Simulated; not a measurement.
# Mn3SnPt4Sb4, a composed functional: a self-consistent calculation at fixed positions

Program: an electronic-structure code (development build), plane waves with its own PAW datasets. The cell is a crystal's, with a point defect. It was generated, and needn't be a real material.

## Input

Lengths are in Å, energies in eV and positions fractional. Keys for the starting density, mixing and convergence are left out.

```yaml
crystal:
  lattice:
    - [-3.228932, -0.03046, 3.18128]
    - [3.235158, -6.44386, 3.248424]
    - [3.217089, 6.364872, 3.108517]
  atoms:
    - { symbol: Mn, position: [0.971796, 0.131086, 0.361437] }
    - { symbol: Mn, position: [0.052498, 0.646087, 0.927304] }
    - { symbol: Mn, position: [0.551212, 0.107892, 0.864185] }
    - { symbol: Sn, position: [0.491241, 0.633065, 0.371153] }
    - { symbol: Pt, position: [0.03669, 0.230134, 0.762021] }
    - { symbol: Pt, position: [0.010597, 0.745674, 0.272012] }
    - { symbol: Pt, position: [0.420585, 0.236465, 0.229205] }
    - { symbol: Pt, position: [0.450961, 0.742151, 0.721413] }
    - { symbol: Sb, position: [0.97782, 0.001356, 0.967841] }
    - { symbol: Sb, position: [0.986071, 0.510915, 0.489914] }
    - { symbol: Sb, position: [0.535916, 0.996171, 0.504536] }
    - { symbol: Sb, position: [0.490785, 0.460436, 0.993253] }
kpoints:
  mp_grid: { grid: [4, 3, 3], shift: [0.5, 0.5, 0.0] }
magnetization:
  spin_polarized: false
scf:
  occupations: { method: fermi_dirac }
  lower_state_search: "off"
hamiltonian:
  pseudopotentials: { kind: paw }
  xc: { exchange: r2scan, correlation: pbe }
basis:
  ecutwfc: 500
```

## Result

- Free energy: -93874.4405 eV per cell, -7822.8700 eV per atom (its zero depends on the PAW datasets)
- Energy extrapolated to zero smearing: -93874.1653 eV per cell
- Valence electrons: 191
- k-points at the start of the run: 18
- Spin: not polarised

Electrons near each atom are the smooth valence density's integral over a sphere (radii in Å: Mn 1.40, Sn 1.40, Pt 1.40, Sb 1.40). The spheres may overlap, only waves up to 11 Å⁻¹ are summed, and the values aren't ionic charges.

| Atom | Electrons |
|---|---|
| Mn 1 | 14.21 |
| Mn 2 | 14.23 |
| Mn 3 | 14.70 |
| Sn 4 | 12.61 |
| Pt 5 | 16.83 |
| Pt 6 | 17.02 |
| Pt 7 | 16.85 |
| Pt 8 | 16.91 |
| Sb 9 | 13.15 |
| Sb 10 | 13.08 |
| Sb 11 | 13.09 |
| Sb 12 | 13.09 |

Long-wave Fourier components of the smooth valence density, as its integral over the cell times exp(-iG·r), in electrons:

| h k l | d, Å | Re | Im |
|---|---|---|---|
| 0 1 0 | 7.456 | 6.20 | -0.67 |
| 0 0 1 | 7.333 | 2.07 | -0.24 |
| 0 1 -1 | 6.403 | -1.05 | -15.1 |
| 1 0 0 | 4.532 | 3.77 | -9.33 |
| 0 1 1 | 4.528 | 0.12 | -1.34 |
| 1 0 -1 | 3.890 | 1.67 | 1.26 |
| 0 2 -1 | 3.888 | 1.25 | -2.35 |
| 1 -1 0 | 3.880 | -3.13 | 7.38 |
| 1 1 0 | 3.865 | 2.42 | 12.4 |
| 0 1 -2 | 3.835 | -9.95 | 0.47 |
| 1 0 1 | 3.821 | 0.81 | -10.4 |
| 0 2 0 | 3.728 | -13.3 | -47.2 |
| 1 1 -1 | 3.723 | -4.72 | 34.7 |
| 1 -1 1 | 3.676 | -12.2 | -43.5 |

This state isn't known to be the ground state.
